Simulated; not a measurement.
# Ba2CoO6W, a composed functional +U: a self-consistent calculation at fixed positions

Program: an electronic-structure code (development build), plane waves with its own PAW datasets. The cell is a slab in vacuum. It was generated, and needn't be a real material.

## Input

Lengths are in Å, energies in eV and positions fractional. Keys for the starting density, mixing and convergence are left out.

```yaml
crystal:
  lattice:
    - [5.567744, 0.0, 0.0]
    - [-2.64989, 4.786213, 0.0]
    - [0.0, 0.0, 20.57866386]
  atoms:
    - { symbol: Ba, position: [0.719247, 0.288905, 0.41304917] }
    - { symbol: Ba, position: [0.990173, 0.935838, 0.53873306] }
    - { symbol: Co, position: [0.696521, 0.278711, 0.58695083], spin: 3.0 }
    - { symbol: O, position: [0.189999, 0.754805, 0.42760006] }
    - { symbol: O, position: [0.027735, 0.498433, 0.53675904] }
    - { symbol: O, position: [0.521578, 0.463591, 0.53549274] }
    - { symbol: O, position: [0.656497, 0.735017, 0.43041227] }
    - { symbol: O, position: [0.191325, 0.277971, 0.43405048] }
    - { symbol: O, position: [0.504263, 0.942576, 0.53050274] }
    - { symbol: W, position: [0.361555, 0.613699, 0.48649204], spin: 1.0 }
kpoints:
  mp_grid: { grid: [4, 4, 1], shift: [0.0, 0.5, 0.0] }
magnetization:
  spin_polarized: true
scf:
  occupations: { method: fermi_dirac, width: 0.0167 }
hamiltonian:
  pseudopotentials: { kind: paw }
  xc: { exchange: rpw86, correlation: lyp }
  hubbard:
    projectors: atomic
    sites:
      - { species: Co, l: d, u_eff: 6.25 }
      - { species: W, l: d, u_eff: 1.11 }
efield:
  axis: 3
  dipole_correction: true
basis:
  ecutwfc: 420
```

## Result

- Free energy: -31043.9165 eV per cell, -3104.3917 eV per atom (its zero depends on the PAW datasets)
- Energy extrapolated to zero smearing: -31043.9162 eV per cell
- Valence electrons: 87
- k-points at the start of the run: 8
- Spin: collinear
- Total spin moment of the cell: about 3.0 μB

Electrons near each atom are the smooth valence density's integral over a sphere (radii in Å: Ba 1.40, Co 1.39, O 0.95, W 1.40). The spheres may overlap, only waves up to 11 Å⁻¹ are summed, and the values aren't ionic charges. The spin moments are the program's own, from other spheres that don't overlap.

| Atom | Electrons | Spin moment, μB |
|---|---|---|
| Ba 1 | 7.35 | 0.00 |
| Ba 2 | 7.45 | 0.01 |
| Co 3 | 16.36 | 2.44 |
| O 4 | 5.67 | -0.05 |
| O 5 | 5.80 | 0.05 |
| O 6 | 5.88 | 0.05 |
| O 7 | 5.75 | 0.01 |
| O 8 | 5.68 | -0.03 |
| O 9 | 5.86 | 0.03 |
| W 10 | 14.09 | 0.01 |

Long-wave Fourier components of the smooth valence density, as its integral over the cell times exp(-iG·r), in electrons:

| h k l | d, Å | Re | Im |
|---|---|---|---|
| 0 0 1 | 20.579 | -79.7 | 1.07 |
| 0 0 2 | 10.289 | 60.0 | -2.25 |
| 0 0 3 | 6.860 | -34.2 | 3.56 |
| 0 0 4 | 5.145 | 9.20 | -4.82 |
| 1 0 0 | 4.871 | -10.9 | 6.59 |
| 0 1 0 | 4.786 | -13.1 | -4.92 |
| 1 -1 0 | 4.754 | -13.3 | 2.77 |
| 1 0 1 | 4.740 | 2.93 | -5.57 |
| 1 0 -1 | 4.740 | 17.4 | -2.91 |
| 0 1 1 | 4.662 | 19.2 | 3.09 |
| 0 1 -1 | 4.662 | 5.39 | 2.35 |
| 1 -1 1 | 4.632 | 15.9 | -9.12 |
| 1 -1 -1 | 4.632 | 6.22 | 1.38 |
| 1 0 2 | 4.403 | 4.51 | 0.38 |

This state isn't known to be the ground state.
